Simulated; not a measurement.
# Se2F2Tb2, PBE +U: a self-consistent calculation at fixed positions

Program: an electronic-structure code (development build), plane waves with its own PAW datasets. The cell is a known structure type with other elements put in, then strained and with its atoms displaced. It was generated, and needn't be a real material.

## Input

Lengths are in Å, energies in eV and positions fractional. Keys for the starting density, mixing and convergence are left out.

```yaml
crystal:
  lattice:
    - [3.947707, -0.018158, -0.006532]
    - [-0.018158, 3.975518, 0.01455]
    - [-0.011724, 0.026114, 7.190323]
  atoms:
    - { symbol: Se, position: [0.252599, 0.241382, 0.647651] }
    - { symbol: Se, position: [0.750624, 0.746931, 0.351558] }
    - { symbol: F, position: [0.750718, 0.251999, 0.996897] }
    - { symbol: F, position: [0.263659, 0.755738, 0.001995] }
    - { symbol: Tb, position: [0.240897, 0.225688, 0.229958] }
    - { symbol: Tb, position: [0.73122, 0.750148, 0.768609] }
  symmetry: { detect: false, time_reversal: true }
kpoints:
  mp_grid: { grid: [5, 5, 3], shift: [0.5, 0.0, 0.5] }
magnetization:
  spin_polarized: true
scf:
  occupations: { method: fermi_dirac }
  lower_state_search: "off"
hamiltonian:
  pseudopotentials: { kind: paw }
  xc: pbe
  hubbard:
    projectors: all-electron-ortho-atomic
    sites: [{ species: Tb, l: f, u_eff: 4.85 }]
basis:
  ecutwfc: 420
```

## Result

- Free energy: -32452.8605 eV per cell, -5408.8101 eV per atom (its zero depends on the PAW datasets)
- Energy extrapolated to zero smearing: -32452.8604 eV per cell
- Valence electrons: 84
- k-points at the start of the run: 38
- Spin: collinear
- Total spin moment of the cell: about 12.0 μB

Electrons near each atom are the smooth valence density's integral over a sphere (radii in Å: Se 1.40, F 0.96, Tb 1.40). The spheres may overlap, only waves up to 11 Å⁻¹ are summed, and the values aren't ionic charges. The spin moments are the program's own, from other spheres that don't overlap.

| Atom | Electrons | Spin moment, μB |
|---|---|---|
| Se 1 | 15.15 | -0.04 |
| Se 2 | 15.15 | -0.04 |
| F 3 | 6.69 | -0.01 |
| F 4 | 6.69 | -0.01 |
| Tb 5 | 16.53 | 5.95 |
| Tb 6 | 16.53 | 5.95 |

Long-wave Fourier components of the smooth valence density, as its integral over the cell times exp(-iG·r), in electrons:

| h k l | d, Å | Re | Im |
|---|---|---|---|
| 0 0 1 | 7.190 | -0.28 | 0.02 |
| 0 1 0 | 3.975 | 2.70 | 0.17 |
| 1 0 0 | 3.948 | -1.49 | -0.05 |
| 0 0 2 | 3.595 | -20.3 | -0.18 |
| 0 1 1 | 3.490 | -5.53 | -1.27 |
| 0 1 -1 | 3.468 | 5.75 | 1.15 |
| 1 0 -1 | 3.465 | 5.55 | 2.34 |
| 1 0 1 | 3.456 | -6.48 | -2.45 |
| 1 -1 0 | 2.814 | 31.9 | -0.51 |
| 1 1 0 | 2.788 | -31.6 | -4.80 |
| 0 1 2 | 2.676 | -25.5 | -1.37 |
| 1 0 -2 | 2.662 | 24.7 | 0.14 |
| 0 1 -2 | 2.657 | 22.3 | 0.84 |
| 1 0 2 | 2.654 | -24.2 | -0.28 |

This state isn't known to be the ground state. An open f shell has many self-consistent states, and a run often ends in a higher one.
